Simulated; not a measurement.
# AgHg2Ti, r2SCAN +U with spin-orbit coupling: a self-consistent calculation at fixed positions

Program: an electronic-structure code (development build), plane waves with its own PAW datasets. The cell matches entry 1509376 of the Crystallography Open Database, at 1.048 times its volume per atom.

## Input

Lengths are in Å, energies in eV and positions fractional. Keys for the starting density, mixing and convergence are left out.

```yaml
crystal:
  lattice:
    - [4.215732, 0.0, 0.0]
    - [0.0, 4.215732, 0.0]
    - [0.0, 0.0, 4.124306]
  atoms:
    - { symbol: Ag, position: [0.0, 0.0, 0.0] }
    - { symbol: Hg, position: [0.0, 0.5, 0.5] }
    - { symbol: Hg, position: [0.5, 0.0, 0.5] }
    - { symbol: Ti, position: [0.5, 0.5, 0.0] }
kpoints:
  mp_grid: { grid: [4, 4, 5], shift: [0.0, 0.0, 0.5] }
magnetization:
  noncollinear: true
  spin_orbit: true
scf:
  occupations: { method: fermi_dirac, width: 0.0622 }
hamiltonian:
  pseudopotentials: { kind: paw_fr }
  xc: r2scan
  hubbard:
    projectors: all-electron-ortho-atomic
    sites: [{ species: Ag, l: d, u_eff: 7.04 }]
basis:
  ecutwfc: 500
```

## Result

- Free energy: -37705.0466 eV per cell, -9426.2616 eV per atom (its zero depends on the PAW datasets)
- Energy extrapolated to zero smearing: -37705.0218 eV per cell
- Valence electrons: 71
- k-points at the start of the run: 18
- Spin: spinor wavefunctions, with every site's spin moment under 0.01 μB

Electrons near each atom are the smooth valence density's integral over a sphere (radii in Å: Ag 1.40, Hg 1.40, Ti 1.40). The spheres may overlap, only waves up to 11 Å⁻¹ are summed, and the values aren't ionic charges.

| Atom | Electrons |
|---|---|
| Ag 1 | 18.23 |
| Hg 2 | 18.78 |
| Hg 3 | 18.78 |
| Ti 4 | 10.62 |

Eigenvalues of the Hubbard occupation matrices (spin and orbital together):

- Ag 1 4d: 0.98 0.98 0.99 0.99 0.99 0.99 0.99 0.99 1.00 1.00

Long-wave Fourier components of the smooth valence density, as its integral over the cell times exp(-iG·r), in electrons:

| h k l | d, Å | Re | Im |
|---|---|---|---|
| 0 1 0 | 4.216 | 6.29 | 0.00 |
| 1 0 0 | 4.216 | 6.29 | 0.00 |
| 0 0 1 | 4.124 | -6.68 | 0.00 |
| 1 1 0 | 2.981 | -5.10 | 0.00 |
| 1 -1 0 | 2.981 | -5.10 | 0.00 |
| 0 1 1 | 2.948 | 5.45 | 0.00 |
| 0 1 -1 | 2.948 | 5.45 | 0.00 |
| 1 0 1 | 2.948 | 5.45 | 0.00 |
| 1 0 -1 | 2.948 | 5.45 | 0.00 |
| 1 1 1 | 2.416 | 36.5 | 0.00 |
| 1 1 -1 | 2.416 | 36.5 | 0.00 |
| 1 -1 1 | 2.416 | 36.5 | 0.00 |
| 1 -1 -1 | 2.416 | 36.5 | 0.00 |
| 0 2 0 | 2.108 | 30.9 | 0.00 |

A later search on this cell and these settings reached a state 41 meV per atom lower, so the state above isn't the ground state.
